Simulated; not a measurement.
# Nd2Mg10Ni2, a composed functional: a self-consistent calculation at fixed positions

Program: an electronic-structure code (development build), plane waves with its own PAW datasets. The cell is a crystal's, with a point defect. It was generated, and needn't be a real material.

## Input

Lengths are in Å, energies in eV and positions fractional. Keys for the starting density, mixing and convergence are left out.

```yaml
crystal:
  lattice:
    - [4.355091, -0.022312, -0.025575]
    - [2.202405, -4.909351, 0.010397]
    - [0.078698, 0.064033, -13.446198]
  atoms:
    - { symbol: Nd, position: [0.575006, 0.789325, 0.754353] }
    - { symbol: Mg, position: [0.390017, 0.236313, 0.2469] }
    - { symbol: Ni, position: [0.384747, 0.370702, 0.749673] }
    - { symbol: Ni, position: [0.712718, 0.687798, 0.250358] }
    - { symbol: Mg, position: [0.856132, 0.231614, 0.867885] }
    - { symbol: Mg, position: [0.074349, 0.798431, 0.345834] }
    - { symbol: Mg, position: [0.036763, 0.884664, 0.150934] }
    - { symbol: Mg, position: [0.906838, 0.200369, 0.639279] }
    - { symbol: Mg, position: [0.173866, 0.597567, 0.943255] }
    - { symbol: Mg, position: [0.845304, 0.44435, 0.406757] }
    - { symbol: Nd, position: [0.806034, 0.403323, 0.069779] }
    - { symbol: Mg, position: [0.14567, 0.593785, 0.57798] }
    - { symbol: Mg, position: [0.484601, 0.997827, 0.017676] }
    - { symbol: Mg, position: [0.558061, 0.964124, 0.490205] }
kpoints:
  mp_grid: { grid: [5, 4, 2], shift: [0.5, 0.5, 0.0] }
magnetization:
  spin_polarized: false
scf:
  occupations: { method: fermi_dirac }
  lower_state_search: "off"
hamiltonian:
  pseudopotentials: { kind: paw }
  xc: { exchange: rpw86, correlation: lda }
basis:
  ecutwfc: 420
```

## Result

- Free energy: -46168.3116 eV per cell, -3297.7365 eV per atom (its zero depends on the PAW datasets)
- Energy extrapolated to zero smearing: -46167.8177 eV per cell
- Valence electrons: 164
- k-points at the start of the run: 20
- Spin: not polarised

Electrons near each atom are the smooth valence density's integral over a sphere (radii in Å: Nd 1.40, Mg 1.40, Ni 1.38). The spheres may overlap, only waves up to 11 Å⁻¹ are summed, and the values aren't ionic charges.

| Atom | Electrons |
|---|---|
| Nd 1 | 11.62 |
| Mg 2 | 8.95 |
| Ni 3 | 17.66 |
| Ni 4 | 17.70 |
| Mg 5 | 9.16 |
| Mg 6 | 9.19 |
| Mg 7 | 9.23 |
| Mg 8 | 9.06 |
| Mg 9 | 9.11 |
| Mg 10 | 9.07 |
| Nd 11 | 11.83 |
| Mg 12 | 9.04 |
| Mg 13 | 9.13 |
| Mg 14 | 8.95 |

Long-wave Fourier components of the smooth valence density, as its integral over the cell times exp(-iG·r), in electrons:

| h k l | d, Å | Re | Im |
|---|---|---|---|
| 0 0 1 | 13.445 | 5.47 | -2.43 |
| 0 0 2 | 6.723 | -22.4 | -2.87 |
| 0 1 0 | 4.898 | -15.2 | 4.76 |
| 0 1 -1 | 4.616 | -23.7 | 1.28 |
| 0 1 1 | 4.588 | 24.7 | -12.9 |
| 0 0 3 | 4.482 | 6.63 | -2.63 |
| 1 1 0 | 3.994 | -12.7 | 5.71 |
| 0 1 -2 | 3.977 | 13.0 | 3.45 |
| 1 0 0 | 3.964 | -1.68 | 12.5 |
| 0 1 2 | 3.941 | 6.17 | -8.21 |
| 1 1 1 | 3.836 | -5.27 | 10.6 |
| 1 1 -1 | 3.822 | 17.9 | -17.4 |
| 1 0 1 | 3.817 | 12.9 | -12.1 |
| 1 0 -1 | 3.787 | -19.0 | 11.0 |

This state isn't known to be the ground state.
